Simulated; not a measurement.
# Sr2F12Pb2, r2SCAN: a self-consistent calculation at fixed positions

Program: an electronic-structure code (development build), plane waves with its own PAW datasets. The cell matches entry 1537424 of the Crystallography Open Database, at 0.982 times its volume per atom.

## Input

Lengths are in Å, energies in eV and positions fractional. Keys for the starting density, mixing and convergence are left out.

```yaml
crystal:
  lattice:
    - [5.179175, 0.0, 0.0]
    - [0.0, 5.179175, 0.0]
    - [0.0, 0.0, 8.906988]
  atoms:
    - { symbol: Sr, position: [0.0, 0.0, 0.0] }
    - { symbol: Sr, position: [0.0, 0.0, 0.5] }
    - { symbol: F, position: [0.196, 0.196, 0.25] }
    - { symbol: F, position: [0.804, 0.196, 0.75] }
    - { symbol: F, position: [0.804, 0.804, 0.25] }
    - { symbol: F, position: [0.196, 0.804, 0.75] }
    - { symbol: F, position: [0.804, 0.804, 0.75] }
    - { symbol: F, position: [0.196, 0.804, 0.25] }
    - { symbol: F, position: [0.196, 0.196, 0.75] }
    - { symbol: F, position: [0.804, 0.196, 0.25] }
    - { symbol: F, position: [0.0, 0.5, 0.5] }
    - { symbol: F, position: [0.5, 0.0, 0.0] }
    - { symbol: F, position: [0.5, 0.5, 0.0] }
    - { symbol: F, position: [0.5, 0.5, 0.5] }
    - { symbol: Pb, position: [0.5, 0.5, 0.25] }
    - { symbol: Pb, position: [0.5, 0.5, 0.75] }
kpoints:
  mp_grid: { grid: [4, 4, 2], shift: [0.5, 0.5, 0.0] }
magnetization:
  spin_polarized: false
scf:
  occupations: { method: fermi_dirac }
  lower_state_search: "off"
hamiltonian:
  pseudopotentials: { kind: paw }
  xc: r2scan
basis:
  ecutwfc: 500
```

## Result

- Free energy: -40672.7787 eV per cell, -2542.0487 eV per atom (its zero depends on the PAW datasets)
- Energy extrapolated to zero smearing: -40672.7158 eV per cell
- Valence electrons: 132
- k-points at the start of the run: 6
- Spin: not polarised

Electrons near each atom are the smooth valence density's integral over a sphere (radii in Å: Sr 1.40, F 0.96, Pb 1.40). The spheres may overlap, only waves up to 11 Å⁻¹ are summed, and the values aren't ionic charges.

| Atom | Electrons |
|---|---|
| Sr 1 | 7.94 |
| Sr 2 | 7.94 |
| F 3 | 6.68 |
| F 4 | 6.68 |
| F 5 | 6.68 |
| F 6 | 6.68 |
| F 7 | 6.68 |
| F 8 | 6.68 |
| F 9 | 6.68 |
| F 10 | 6.68 |
| F 11 | 6.67 |
| F 12 | 6.67 |
| F 13 | 6.70 |
| F 14 | 6.70 |
| Pb 15 | 11.75 |
| Pb 16 | 11.75 |

Long-wave Fourier components of the smooth valence density, as the integral over the cell of the density times exp(-iG·r), in electrons:

| h k l | d, Å | Re | Im |
|---|---|---|---|
| 0 1 0 | 5.179 | -2.64 | 0.00 |
| 1 0 0 | 5.179 | -2.64 | 0.00 |
| 0 1 1 | 4.477 | 13.2 | 0.00 |
| 0 1 -1 | 4.477 | 13.2 | 0.00 |
| 1 0 1 | 4.477 | -13.2 | 0.00 |
| 1 0 -1 | 4.477 | -13.2 | 0.00 |
| 0 0 2 | 4.454 | -32.0 | 0.00 |
| 1 1 0 | 3.662 | 33.7 | 0.00 |
| 1 -1 0 | 3.662 | 33.7 | 0.00 |
| 0 1 2 | 3.377 | -0.03 | 0.00 |
| 0 1 -2 | 3.377 | -0.03 | 0.00 |
| 1 0 2 | 3.377 | -0.03 | 0.00 |
| 1 0 -2 | 3.377 | -0.03 | 0.00 |
| 1 1 2 | 2.829 | -9.80 | 0.00 |

This state isn't known to be the ground state.
